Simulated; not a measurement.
# Se3As2, a composed functional: a self-consistent calculation at fixed positions

Program: an electronic-structure code (development build), plane waves with its own PAW datasets. The cell is a known structure type with other elements put in, then strained and with its atoms displaced. It was generated, and needn't be a real material.

## Input

Lengths are in Å, energies in eV and positions fractional. Keys for the starting density, mixing and convergence are left out.

```yaml
crystal:
  lattice:
    - [2.380589, 4.033063, 0.089266]
    - [-2.245834, 3.955262, 0.051223]
    - [0.060116, 0.128173, 7.293514]
  atoms:
    - { symbol: Se, position: [0.941022, 0.009678, 0.986497] }
    - { symbol: As, position: [0.23901, 0.415153, 0.249174] }
    - { symbol: As, position: [0.694055, 0.711153, 0.732877] }
    - { symbol: Se, position: [0.338915, 0.334114, 0.633542] }
    - { symbol: Se, position: [0.663738, 0.659802, 0.35655] }
kpoints:
  mp_grid: { grid: [3, 3, 2], shift: [0, 0, 0] }
magnetization:
  spin_polarized: false
scf:
  occupations: { method: fermi_dirac, width: 0.0704 }
hamiltonian:
  pseudopotentials: { kind: paw }
  xc: { exchange: pbe, correlation: pbe, exx: { coeff: 0.408 } }
basis:
  ecutwfc: 420
```

## Result

The hybrid ran on the mesh above. Its free energy and density were then corrected to a 5×5×3 mesh, by adding the change that a PBE run showed between the two meshes.

- Free energy: -26127.0661 eV per cell, -5225.4132 eV per atom (its zero depends on the PAW datasets)
- Valence electrons: 78
- k-points at the start of the run: 10
- Spin: not polarised

Electrons near each atom are the smooth valence density's integral over a sphere (radii in Å: Se 1.40, As 1.40). The spheres may overlap, only waves up to 11 Å⁻¹ are summed, and the values aren't ionic charges.

| Atom | Electrons |
|---|---|
| Se 1 | 14.72 |
| As 2 | 13.47 |
| As 3 | 13.48 |
| Se 4 | 14.87 |
| Se 5 | 14.91 |

Long-wave Fourier components of the smooth valence density, as its integral over the cell times exp(-iG·r), in electrons:

| h k l | d, Å | Re | Im |
|---|---|---|---|
| 0 0 1 | 7.290 | -5.61 | 0.59 |
| 1 0 0 | 4.060 | -4.67 | 4.07 |
| 1 1 0 | 3.991 | -15.4 | 6.75 |
| 0 1 0 | 3.945 | -13.1 | 4.24 |
| 0 0 2 | 3.645 | -13.9 | -0.65 |
| 1 0 1 | 3.595 | 13.9 | 0.18 |
| 1 1 1 | 3.553 | 17.9 | 2.24 |
| 1 0 -1 | 3.501 | 25.0 | 6.86 |
| 0 1 1 | 3.475 | 19.6 | 7.01 |
| 0 1 -1 | 3.464 | 20.3 | -9.30 |
| 1 1 -1 | 3.450 | 20.5 | 5.61 |
| 1 0 2 | 2.756 | -2.34 | 5.92 |
| 1 1 2 | 2.739 | 40.1 | 5.22 |
| 0 1 2 | 2.682 | 6.72 | -3.62 |

This state isn't known to be the ground state.
